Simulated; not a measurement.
# CuK3O2, HSE06: a self-consistent calculation at fixed positions

Program: an electronic-structure code (development build), plane waves with its own PAW datasets. The cell is a known structure type with other elements put in, then strained and with its atoms displaced. It was generated, and needn't be a real material.

## Input

Lengths are in Å, energies in eV and positions fractional. Keys for the starting density, mixing and convergence are left out.

```yaml
crystal:
  lattice:
    - [0.001384, 4.659096, 0.066592]
    - [4.715748, 0.001384, 0.042137]
    - [2.305537, 2.246434, -5.959952]
  atoms:
    - { symbol: Cu, position: [0.03773, 0.05726, 0.978967], spin: 1.0 }
    - { symbol: K, position: [0.576521, 0.611615, 0.828577] }
    - { symbol: K, position: [0.278711, 0.79643, 0.468855] }
    - { symbol: K, position: [0.79106, 0.320149, 0.422093] }
    - { symbol: O, position: [0.863488, 0.840455, 0.331477] }
    - { symbol: O, position: [0.201759, 0.14468, 0.659091] }
kpoints:
  mp_grid: { grid: [3, 2, 2], shift: [0, 0, 0] }
magnetization:
  spin_polarized: true
scf:
  occupations: { method: fermi_dirac, width: 0.1088 }
hamiltonian:
  pseudopotentials: { kind: paw }
  xc: hse06
basis:
  ecutwfc: 420
```

## Result

The hybrid ran on the mesh above. Its free energy and density were then corrected to a 4×4×3 mesh, by adding the change that a PBE run showed between the two meshes.

- Free energy: -12374.2475 eV per cell, -2062.3746 eV per atom (its zero depends on the PAW datasets)
- Valence electrons: 58
- k-points at the start of the run: 8
- Spin: collinear, with every site's spin moment under 0.01 μB

Electrons near each atom are the smooth valence density's integral over a sphere (radii in Å: Cu 1.40, K 1.40, O 0.95). The spheres may overlap, only waves up to 11 Å⁻¹ are summed, and the values aren't ionic charges.

| Atom | Electrons |
|---|---|
| Cu 1 | 18.44 |
| K 2 | 7.80 |
| K 3 | 8.03 |
| K 4 | 7.98 |
| O 5 | 5.61 |
| O 6 | 5.58 |

Long-wave Fourier components of the smooth valence density, as its integral over the cell times exp(-iG·r), in electrons:

| h k l | d, Å | Re | Im |
|---|---|---|---|
| 0 0 1 | 6.012 | 0.80 | 3.68 |
| 0 1 0 | 4.416 | 16.1 | -0.94 |
| 1 0 0 | 4.385 | 16.2 | -2.06 |
| 0 1 1 | 4.364 | 13.7 | -5.83 |
| 1 0 1 | 4.303 | 18.0 | -6.20 |
| 1 1 1 | 3.314 | 17.9 | -5.99 |
| 1 -1 0 | 3.313 | 18.9 | -0.93 |
| 1 0 -1 | 3.081 | 2.88 | 3.08 |
| 0 1 -1 | 3.081 | 6.39 | -3.57 |
| 0 1 2 | 3.027 | 6.89 | -6.79 |
| 0 0 2 | 3.006 | 14.6 | 14.1 |
| 1 0 2 | 2.997 | 3.62 | -4.45 |
| 1 1 0 | 2.943 | 18.2 | -17.6 |
| 1 -1 -1 | 2.911 | 22.0 | -4.28 |

This state isn't known to be the ground state.
